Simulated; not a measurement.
# ReF6Rb2, PBE: a self-consistent calculation at fixed positions

Program: an electronic-structure code (development build), plane waves with its own PAW datasets. The cell is strained, with displaced atoms. It was generated, and needn't be a real material.

## Input

Lengths are in Å, energies in eV and positions fractional. Keys for the starting density, mixing and convergence are left out.

```yaml
crystal:
  lattice:
    - [3.049728, 5.120204, -0.031471]
    - [-2.959773, 5.068268, -0.069704]
    - [0.030099, -0.045986, 4.66835]
  atoms:
    - { symbol: Re, position: [0.001101, 0.007257, 0.005165] }
    - { symbol: F, position: [0.310282, 0.850605, 0.213541] }
    - { symbol: F, position: [0.839357, 0.305967, 0.223666] }
    - { symbol: F, position: [0.84203, 0.831626, 0.236837] }
    - { symbol: F, position: [0.15817, 0.156707, 0.793517] }
    - { symbol: F, position: [0.168698, 0.691294, 0.767634] }
    - { symbol: F, position: [0.6873, 0.16214, 0.771461] }
    - { symbol: Rb, position: [0.321315, 0.341618, 0.303366] }
    - { symbol: Rb, position: [0.662966, 0.673958, 0.722123] }
kpoints:
  mp_grid: { grid: [4, 4, 4], shift: [0.0, 0.0, 0.0] }
magnetization:
  spin_polarized: false
scf:
  occupations: { method: fermi_dirac }
  lower_state_search: "off"
hamiltonian:
  pseudopotentials: { kind: paw }
  xc: pbe
basis:
  ecutwfc: 420
```

## Result

- Free energy: -22257.1140 eV per cell, -2473.0127 eV per atom (its zero depends on the PAW datasets)
- Energy extrapolated to zero smearing: -22256.9178 eV per cell
- Valence electrons: 75
- k-points at the start of the run: 36
- Spin: not polarised

Electrons near each atom are the smooth valence density's integral over a sphere (radii in Å: Re 1.40, F 0.96, Rb 1.40). The spheres may overlap, only waves up to 11 Å⁻¹ are summed, and the values aren't ionic charges.

| Atom | Electrons |
|---|---|
| Re 1 | 14.64 |
| F 2 | 6.77 |
| F 3 | 6.80 |
| F 4 | 6.71 |
| F 5 | 6.78 |
| F 6 | 6.74 |
| F 7 | 6.73 |
| Rb 8 | 7.47 |
| Rb 9 | 7.47 |

Long-wave Fourier components of the smooth valence density, as its integral over the cell times exp(-iG·r), in electrons:

| h k l | d, Å | Re | Im |
|---|---|---|---|
| 1 0 0 | 5.216 | 14.3 | -0.57 |
| 0 1 0 | 5.136 | 14.5 | -0.23 |
| 1 1 0 | 5.093 | 14.6 | -1.09 |
| 0 0 1 | 4.667 | 14.3 | -0.15 |
| 0 1 -1 | 3.491 | 12.0 | -0.42 |
| 1 0 1 | 3.480 | 12.0 | -1.80 |
| 1 0 -1 | 3.476 | 10.9 | 0.77 |
| 1 1 -1 | 3.476 | 11.9 | -3.57 |
| 0 1 1 | 3.418 | 12.4 | -0.82 |
| 1 1 1 | 3.407 | 11.4 | -2.22 |
| 1 -1 0 | 3.004 | 5.89 | 0.58 |
| 2 1 0 | 2.979 | 5.55 | -0.64 |
| 1 2 0 | 2.934 | 5.72 | -2.66 |
| 2 0 0 | 2.608 | -12.8 | -0.33 |

This state isn't known to be the ground state.
